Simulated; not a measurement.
# Si4Dy2, PBE +U: a self-consistent calculation at fixed positions

Program: an electronic-structure code (development build), plane waves with its own PAW datasets. The cell matches entry 1529989 of the Crystallography Open Database, at 1.010 times its volume per atom.

## Input

Lengths are in Å, energies in eV and positions fractional. Keys for the starting density, mixing and convergence are left out.

```yaml
crystal:
  lattice:
    - [1.92168657, 3.32846148, 0.0]
    - [5.7650597, -3.32846148, 0.0]
    - [0.0, 0.0, 4.12435081]
  atoms:
    - { symbol: Si, position: [0.0, 0.3333, 0.5], spin: 0.0 }
    - { symbol: Si, position: [0.5, 0.8333, 0.5], spin: 0.0 }
    - { symbol: Si, position: [0.49995, 0.16665, 0.5], spin: 0.0 }
    - { symbol: Si, position: [0.99995, 0.66665, 0.5], spin: 0.0 }
    - { symbol: Dy, position: [0.0, 0.0, 0.0], spin: 5.0 }
    - { symbol: Dy, position: [0.5, 0.5, 0.0], spin: 5.0 }
kpoints:
  mp_grid: { grid: [5, 3, 5], shift: [0.0, 0.5, 0.0] }
magnetization:
  spin_polarized: true
scf:
  occupations: { method: fermi_dirac }
  lower_state_search: full
hamiltonian:
  pseudopotentials: { kind: paw }
  xc: pbe
  hubbard:
    projectors: all-electron-ortho-atomic
    sites: [{ species: Dy, l: f, u_eff: 4.83 }]
basis:
  ecutwfc: 420
```

## Result

- Free energy: -23755.4114 eV per cell, -3959.2352 eV per atom (its zero depends on the PAW datasets)
- Energy extrapolated to zero smearing: -23755.3714 eV per cell
- Valence electrons: 56
- k-points at the start of the run: 38 (the crystal's symmetry wasn't imposed)
- Spin: collinear
- Total spin moment of the cell: about 0.0 μB

Electrons near each atom are the smooth valence density's integral over a sphere (radii in Å: Si 1.40, Dy 1.40). The spheres may overlap, only waves up to 11 Å⁻¹ are summed, and the values aren't ionic charges. The spin moments are the program's own, from other spheres that don't overlap.

| Atom | Electrons | Spin moment, μB |
|---|---|---|
| Si 1 | 3.95 | -0.01 |
| Si 2 | 3.95 | 0.01 |
| Si 3 | 3.95 | 0.01 |
| Si 4 | 3.95 | -0.01 |
| Dy 5 | 17.87 | -4.99 |
| Dy 6 | 17.87 | 4.99 |

Long-wave Fourier components of the smooth valence density, as the integral over the cell of the density times exp(-iG·r), in electrons:

| h k l | d, Å | Re | Im |
|---|---|---|---|
| 0 0 1 | 4.124 | 22.0 | 0.00 |
| 1 -1 0 | 3.329 | 24.0 | 0.00 |
| 1 1 0 | 3.329 | 24.0 | 0.00 |
| 0 2 0 | 3.329 | 24.0 | 0.00 |
| 1 -1 1 | 2.590 | 23.5 | 0.00 |
| 1 -1 -1 | 2.590 | 23.5 | 0.00 |
| 1 1 1 | 2.590 | 23.5 | 0.00 |
| 1 1 -1 | 2.590 | 23.5 | 0.00 |
| 0 2 1 | 2.590 | 23.5 | 0.00 |
| 0 2 -1 | 2.590 | 23.5 | 0.00 |
| 0 0 2 | 2.062 | 18.0 | 0.00 |
| 2 0 0 | 1.922 | 16.1 | 0.00 |
| 1 -3 0 | 1.922 | 16.0 | 0.00 |
| 1 3 0 | 1.922 | 16.0 | 0.00 |

This state isn't known to be the ground state. An open f shell has many self-consistent states, and a run often ends in a higher one.
